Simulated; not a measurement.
# Pb2SrAl2I4Hg2, PBEsol: a self-consistent calculation at fixed positions

Program: an electronic-structure code (development build), plane waves with its own PAW datasets. The cell is a stack of two films. It was generated, and needn't be a real material.

## Input

Lengths are in Å, energies in eV and positions fractional. Keys for the starting density, mixing and convergence are left out.

```yaml
crystal:
  lattice:
    - [4.439783, -0.00115, -0.001584]
    - [-0.00115, 4.497098, 0.027462]
    - [-0.006537, 0.11334, 18.664517]
  atoms:
    - { symbol: Pb, position: [0.964095, 0.012166, 0.037559] }
    - { symbol: Pb, position: [0.47827, 0.499281, 0.201967] }
    - { symbol: Sr, position: [0.954829, 0.004475, 0.274884] }
    - { symbol: Al, position: [0.464721, 0.998216, 0.117196] }
    - { symbol: Al, position: [0.964, 0.517326, 0.117484] }
    - { symbol: I, position: [0.577121, 0.44384, 0.363619] }
    - { symbol: I, position: [0.57689, 0.429193, 0.699458] }
    - { symbol: I, position: [0.066501, 0.928955, 0.508553] }
    - { symbol: I, position: [0.067726, 0.936903, 0.843524] }
    - { symbol: Hg, position: [0.567661, 0.933813, 0.939904] }
    - { symbol: Hg, position: [0.070594, 0.42928, 0.605362] }
kpoints:
  mp_grid: { grid: [4, 4, 1], shift: [0.5, 0.0, 0.5] }
magnetization:
  spin_polarized: false
scf:
  occupations: { method: fermi_dirac, width: 0.0273 }
  lower_state_search: "off"
hamiltonian:
  pseudopotentials: { kind: paw }
  xc: pbesol
basis:
  ecutwfc: 420
```

## Result

- Free energy: -85117.3490 eV per cell, -7737.9408 eV per atom (its zero depends on the PAW datasets)
- Energy extrapolated to zero smearing: -85117.3423 eV per cell
- Valence electrons: 152
- k-points at the start of the run: 8
- Spin: not polarised

Electrons near each atom are the smooth valence density's integral over a sphere (radii in Å: Pb 1.40, Sr 1.40, Al 1.40, I 1.40, Hg 1.40). The spheres may overlap, only waves up to 11 Å⁻¹ are summed, and the values aren't ionic charges.

| Atom | Electrons |
|---|---|
| Pb 1 | 12.37 |
| Pb 2 | 12.34 |
| Sr 3 | 8.03 |
| Al 4 | 2.10 |
| Al 5 | 2.11 |
| I 6 | 15.13 |
| I 7 | 15.04 |
| I 8 | 15.04 |
| I 9 | 15.06 |
| Hg 10 | 18.64 |
| Hg 11 | 18.51 |

Long-wave Fourier components of the smooth valence density, as its integral over the cell times exp(-iG·r), in electrons:

| h k l | d, Å | Re | Im |
|---|---|---|---|
| 0 0 1 | 18.663 | -0.67 | 7.71 |
| 0 0 2 | 9.332 | 5.82 | -1.59 |
| 0 0 3 | 6.221 | 10.7 | 24.1 |
| 0 0 4 | 4.666 | -5.88 | 1.97 |
| 0 1 0 | 4.497 | 6.60 | -0.68 |
| 1 0 0 | 4.440 | 6.59 | 4.02 |
| 0 1 1 | 4.384 | 35.9 | 18.8 |
| 0 1 -1 | 4.360 | 38.0 | 6.17 |
| 1 0 -1 | 4.320 | -19.2 | -3.66 |
| 1 0 1 | 4.319 | -6.43 | 22.0 |
| 0 1 2 | 4.071 | 21.7 | 41.1 |
| 0 1 -2 | 4.032 | 48.3 | -19.2 |
| 1 0 -2 | 4.010 | 30.2 | 10.6 |
| 1 0 2 | 4.008 | 12.3 | -18.9 |

This state isn't known to be the ground state.
